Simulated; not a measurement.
# PdCl6Rb2, r2SCAN: a self-consistent calculation at fixed positions

Program: an electronic-structure code (development build), plane waves with its own PAW datasets. The cell is a known structure type with other elements put in, at an estimated volume. It was generated, and needn't be a real material.

## Input

Lengths are in Å, energies in eV and positions fractional. Keys for the starting density, mixing and convergence are left out.

```yaml
crystal:
  lattice:
    - [0.0, 5.016909, 5.016909]
    - [5.016909, 0.0, 5.016909]
    - [5.016909, 5.016909, 0.0]
  atoms:
    - { symbol: Pd, position: [0.0, 0.0, 0.0] }
    - { symbol: Cl, position: [0.765, 0.235, 0.235] }
    - { symbol: Cl, position: [0.235, 0.765, 0.235] }
    - { symbol: Cl, position: [0.235, 0.765, 0.765] }
    - { symbol: Cl, position: [0.765, 0.235, 0.765] }
    - { symbol: Cl, position: [0.235, 0.235, 0.765] }
    - { symbol: Cl, position: [0.765, 0.765, 0.235] }
    - { symbol: Rb, position: [0.25, 0.25, 0.25] }
    - { symbol: Rb, position: [0.75, 0.75, 0.75] }
kpoints:
  mp_grid: { grid: [3, 3, 3], shift: [0.0, 0.0, 0.0] }
magnetization:
  spin_polarized: false
scf:
  occupations: { method: methfessel_paxton, width: 0.0619 }
  lower_state_search: "off"
hamiltonian:
  pseudopotentials: { kind: paw }
  xc: r2scan
basis:
  ecutwfc: 500
```

## Result

- Free energy: -20055.6745 eV per cell, -2228.4083 eV per atom (its zero depends on the PAW datasets)
- Energy extrapolated to zero smearing: -20055.6745 eV per cell
- Valence electrons: 78
- k-points at the start of the run: 4
- Spin: not polarised

Electrons near each atom are the smooth valence density's integral over a sphere (radii in Å: Pd 1.40, Cl 1.28, Rb 1.40). The spheres may overlap, only waves up to 11 Å⁻¹ are summed, and the values aren't ionic charges.

| Atom | Electrons |
|---|---|
| Pd 1 | 17.35 |
| Cl 2 | 6.19 |
| Cl 3 | 6.19 |
| Cl 4 | 6.19 |
| Cl 5 | 6.19 |
| Cl 6 | 6.19 |
| Cl 7 | 6.19 |
| Rb 8 | 7.44 |
| Rb 9 | 7.44 |

Long-wave Fourier components of the smooth valence density, as its integral over the cell times exp(-iG·r), in electrons:

| h k l | d, Å | Re | Im |
|---|---|---|---|
| 0 0 1 | 5.793 | 19.0 | 0.00 |
| 0 1 0 | 5.793 | 19.0 | 0.00 |
| 1 0 0 | 5.793 | 19.0 | 0.00 |
| 1 1 1 | 5.793 | 19.0 | 0.00 |
| 0 1 1 | 5.017 | 13.1 | 0.00 |
| 1 0 1 | 5.017 | 13.1 | 0.00 |
| 1 1 0 | 5.017 | 13.1 | 0.00 |
| 0 1 -1 | 3.547 | 14.4 | 0.00 |
| 1 0 -1 | 3.547 | 14.4 | 0.00 |
| 1 1 2 | 3.547 | 14.4 | 0.00 |
| 1 2 1 | 3.547 | 14.4 | 0.00 |
| 1 -1 0 | 3.547 | 14.4 | 0.00 |
| 2 1 1 | 3.547 | 14.4 | 0.00 |
| 0 1 2 | 3.025 | 10.9 | 0.00 |

This state isn't known to be the ground state.
